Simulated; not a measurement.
# F4Na2Cu, PBEsol +U with spin-orbit coupling: a self-consistent calculation at fixed positions

Program: an electronic-structure code (development build), plane waves with its own PAW datasets. The cell is a known structure type with other elements put in, at an estimated volume. It was generated, and needn't be a real material.

## Input

Lengths are in Å, energies in eV and positions fractional. Keys for the starting density, mixing and convergence are left out.

```yaml
crystal:
  lattice:
    - [0.0, 3.73594638, 0.0]
    - [3.73594638, 0.0, 0.0]
    - [1.86797368, 1.86797368, -5.73409723]
  atoms:
    - { symbol: F, position: [0.0, 0.5, 0.0] }
    - { symbol: F, position: [0.5, 0.0, 0.0] }
    - { symbol: Na, position: [0.3569, 0.3569, 0.2862] }
    - { symbol: Na, position: [0.6431, 0.6431, 0.7138] }
    - { symbol: Cu, position: [0.0, 0.0, 0.0], spin: 1, spin_axis: [0.2542, 0.89438, 0.36807] }
    - { symbol: F, position: [0.1523, 0.1523, 0.6954] }
    - { symbol: F, position: [0.8477, 0.8477, 0.3046] }
kpoints:
  mp_grid: { grid: [5, 5, 3], shift: [0.5, 0.5, 0.5] }
magnetization:
  noncollinear: true
  spin_orbit: true
scf:
  occupations: { method: gaussian, width: 0.1353 }
hamiltonian:
  pseudopotentials: { kind: paw_fr }
  xc: pbesol
  hubbard:
    projectors: all-electron-ortho-atomic
    sites: [{ species: Cu, l: d, u_eff: 4.92 }]
basis:
  ecutwfc: 420
```

## Result

- Free energy: -12744.5271 eV per cell, -1820.6467 eV per atom (its zero depends on the PAW datasets)
- Energy extrapolated to zero smearing: -12744.5270 eV per cell
- Valence electrons: 65
- k-points at the start of the run: 38
- Spin: spinor wavefunctions
- Total spin moment of the cell: about (0.0, 0.0, 1.0) μB

Electrons near each atom are the smooth valence density's integral over a sphere (radii in Å: F 0.96, Na 1.40, Cu 1.40). The spheres may overlap, only waves up to 11 Å⁻¹ are summed, and the values aren't ionic charges. The spin moments are the program's own, under a smooth weight round each atom that overlaps its neighbours', so an atom can show some of a neighbour's spin and they needn't add up to the total.

| Atom | Electrons | Spin moment (x, y, z), μB |
|---|---|---|
| F 1 | 6.81 | 0.00, 0.00, 0.11 |
| F 2 | 6.81 | 0.00, 0.00, 0.11 |
| Na 3 | 8.28 | 0.00, 0.00, 0.00 |
| Na 4 | 8.28 | 0.00, 0.00, 0.00 |
| Cu 5 | 20.83 | 0.00, -0.01, 0.78 |
| F 6 | 6.77 | 0.00, 0.00, 0.14 |
| F 7 | 6.77 | 0.00, 0.00, 0.14 |

Eigenvalues of the Hubbard occupation matrices (spin and orbital together):

- Cu 5 3d: 0.26 0.98 0.99 0.99 1.00 1.00 1.00 1.00 1.00 1.00

Long-wave Fourier components of the smooth valence density, as the integral over the cell of the density times exp(-iG·r), in electrons:

| h k l | d, Å | Re | Im |
|---|---|---|---|
| 0 0 1 | 5.734 | 22.6 | 0.00 |
| 0 1 1 | 3.552 | 13.4 | 0.00 |
| 1 0 1 | 3.552 | 13.4 | 0.00 |
| 0 1 0 | 3.552 | 13.4 | 0.00 |
| 1 0 0 | 3.552 | 13.4 | 0.00 |
| 0 0 2 | 2.867 | 4.85 | 0.00 |
| 0 1 2 | 2.672 | 15.2 | 0.00 |
| 1 0 2 | 2.672 | 15.2 | 0.00 |
| 0 1 -1 | 2.672 | 15.2 | 0.00 |
| 1 0 -1 | 2.672 | 15.2 | 0.00 |
| 1 -1 0 | 2.642 | 26.2 | 0.00 |
| 1 1 1 | 2.642 | 26.2 | 0.00 |
| 1 1 2 | 2.399 | -2.58 | 0.00 |
| 1 -1 1 | 2.399 | -2.58 | 0.00 |

This state isn't known to be the ground state.
